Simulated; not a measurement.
# Y2Ge2K2S8, PBE: a self-consistent calculation at fixed positions

Program: an electronic-structure code (development build), plane waves with its own PAW datasets. The cell is strained, with displaced atoms. It was generated, and needn't be a real material.

## Input

Lengths are in Å, energies in eV and positions fractional. Keys for the starting density, mixing and convergence are left out.

```yaml
crystal:
  lattice:
    - [6.223804, 0.034451, -0.069122]
    - [0.035592, 6.576117, -0.127346]
    - [-2.674443, -0.171313, 7.903735]
  atoms:
    - { symbol: "Y", position: [0.232952, 0.483411, 0.554674] }
    - { symbol: "Y", position: [0.766158, 0.98239, 0.44784] }
    - { symbol: Ge, position: [0.777693, 0.519686, 0.677492] }
    - { symbol: Ge, position: [0.216123, 0.015226, 0.320607] }
    - { symbol: K, position: [0.269146, 0.493622, 0.058674] }
    - { symbol: K, position: [0.737094, 0.99578, 0.936116] }
    - { symbol: S, position: [0.576933, 0.517593, 0.834567] }
    - { symbol: S, position: [0.417356, 0.018523, 0.162111] }
    - { symbol: S, position: [0.022922, 0.749485, 0.715575] }
    - { symbol: S, position: [0.967612, 0.253987, 0.28215] }
    - { symbol: S, position: [0.985233, 0.251275, 0.702716] }
    - { symbol: S, position: [0.01468, 0.747979, 0.296263] }
    - { symbol: S, position: [0.567338, 0.577549, 0.423854] }
    - { symbol: S, position: [0.424039, 0.076019, 0.566596] }
kpoints:
  mp_grid: { grid: [3, 3, 3], shift: [0.5, 0.0, 0.0] }
magnetization:
  spin_polarized: false
scf:
  occupations: { method: methfessel_paxton, width: 0.0348 }
  lower_state_search: "off"
hamiltonian:
  pseudopotentials: { kind: paw }
  xc: pbe
basis:
  ecutwfc: 420
```

## Result

- Free energy: -26595.5818 eV per cell, -1899.6844 eV per atom (its zero depends on the PAW datasets)
- Energy extrapolated to zero smearing: -26595.5818 eV per cell
- Valence electrons: 116
- k-points at the start of the run: 14
- Spin: not polarised

Electrons near each atom are the smooth valence density's integral over a sphere (radii in Å: Y 1.40, Ge 1.40, K 1.40, S 1.32). The spheres may overlap, only waves up to 11 Å⁻¹ are summed, and the values aren't ionic charges.

| Atom | Electrons |
|---|---|
| Y 1 | 8.92 |
| Y 2 | 8.91 |
| Ge 3 | 13.93 |
| Ge 4 | 13.98 |
| K 5 | 7.84 |
| K 6 | 7.83 |
| S 7 | 5.54 |
| S 8 | 5.51 |
| S 9 | 5.56 |
| S 10 | 5.50 |
| S 11 | 5.52 |
| S 12 | 5.52 |
| S 13 | 5.51 |
| S 14 | 5.60 |

Long-wave Fourier components of the smooth valence density, as the integral over the cell of the density times exp(-iG·r), in electrons:

| h k l | d, Å | Re | Im |
|---|---|---|---|
| 0 0 1 | 7.869 | -23.9 | 0.02 |
| 0 1 0 | 6.572 | -0.19 | 0.31 |
| 1 0 0 | 5.873 | 7.00 | 0.01 |
| 1 0 -1 | 5.696 | 16.6 | -0.07 |
| 0 1 -1 | 5.144 | 1.21 | 25.3 |
| 0 1 1 | 4.950 | -1.19 | -25.6 |
| 1 -1 0 | 4.385 | 4.96 | -1.83 |
| 1 1 0 | 4.374 | -3.78 | -1.84 |
| 1 1 -1 | 4.361 | 4.70 | 10.6 |
| 1 -1 -1 | 4.250 | -3.46 | 9.75 |
| 1 0 1 | 4.101 | -26.3 | -0.31 |
| 0 0 2 | 3.934 | -6.25 | 0.03 |
| 1 0 -2 | 3.924 | -10.6 | -0.40 |
| 1 -1 1 | 3.514 | -1.76 | 7.23 |

This state isn't known to be the ground state.
